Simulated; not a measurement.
# Ba4As4Zn2, PBE: a self-consistent calculation at fixed positions

Program: an electronic-structure code (development build), plane waves with its own PAW datasets. The cell is strained, with displaced atoms. It was generated, and needn't be a real material.

## Input

Lengths are in Å, energies in eV and positions fractional. Keys for the starting density, mixing and convergence are left out.

```yaml
crystal:
  lattice:
    - [0.058277, -0.085376, 6.696716]
    - [6.805695, -3.55108, 3.452934]
    - [6.678381, 3.416589, -3.333557]
  atoms:
    - { symbol: Ba, position: [0.336769, 0.045872, 0.668229] }
    - { symbol: Ba, position: [0.675615, 0.930999, 0.337619] }
    - { symbol: Ba, position: [0.201417, 0.670352, 0.100379] }
    - { symbol: Ba, position: [0.82133, 0.357435, 0.974909] }
    - { symbol: As, position: [0.313606, 0.859304, 0.394532] }
    - { symbol: As, position: [0.681993, 0.169482, 0.599798] }
    - { symbol: As, position: [0.209317, 0.400253, 0.819062] }
    - { symbol: As, position: [0.822863, 0.539283, 0.212129] }
    - { symbol: Zn, position: [0.260115, 0.461702, 0.493294] }
    - { symbol: Zn, position: [0.746643, 0.506188, 0.50095] }
kpoints:
  mp_grid: { grid: [4, 3, 3], shift: [0.0, 0.5, 0.0] }
magnetization:
  spin_polarized: false
scf:
  occupations: { method: fermi_dirac }
  lower_state_search: "off"
hamiltonian:
  pseudopotentials: { kind: paw }
  xc: pbe
basis:
  ecutwfc: 420
```

## Result

- Free energy: -49868.4956 eV per cell, -4986.8496 eV per atom (its zero depends on the PAW datasets)
- Energy extrapolated to zero smearing: -49868.4901 eV per cell
- Valence electrons: 124
- k-points at the start of the run: 19
- Spin: not polarised

Electrons near each atom are the smooth valence density's integral over a sphere (radii in Å: Ba 1.40, As 1.40, Zn 1.40). The spheres may overlap, only waves up to 11 Å⁻¹ are summed, and the values aren't ionic charges.

| Atom | Electrons |
|---|---|
| Ba 1 | 7.41 |
| Ba 2 | 7.40 |
| Ba 3 | 7.39 |
| Ba 4 | 7.41 |
| As 5 | 14.09 |
| As 6 | 14.08 |
| As 7 | 14.00 |
| As 8 | 14.20 |
| Zn 9 | 11.34 |
| Zn 10 | 11.21 |

Long-wave Fourier components of the smooth valence density, as the integral over the cell of the density times exp(-iG·r), in electrons:

| h k l | d, Å | Re | Im |
|---|---|---|---|
| 0 1 1 | 6.740 | 20.3 | 3.44 |
| 0 1 0 | 6.177 | -24.7 | -6.52 |
| 0 0 1 | 6.080 | -28.7 | -4.70 |
| 1 1 0 | 6.037 | -9.90 | -4.69 |
| 1 0 -1 | 5.955 | 6.84 | 1.70 |
| 1 1 -1 | 4.860 | 14.9 | 2.03 |
| 1 0 0 | 4.738 | -3.74 | -1.14 |
| 1 2 0 | 3.992 | 29.7 | 4.51 |
| 1 0 -2 | 3.894 | -26.5 | 2.32 |
| 1 -1 -1 | 3.878 | 22.1 | -3.70 |
| 1 1 1 | 3.873 | -23.4 | -1.44 |
| 0 2 1 | 3.796 | -13.7 | -7.50 |
| 1 2 1 | 3.761 | -9.62 | 9.20 |
| 0 1 2 | 3.729 | -16.0 | -3.12 |

This state isn't known to be the ground state.
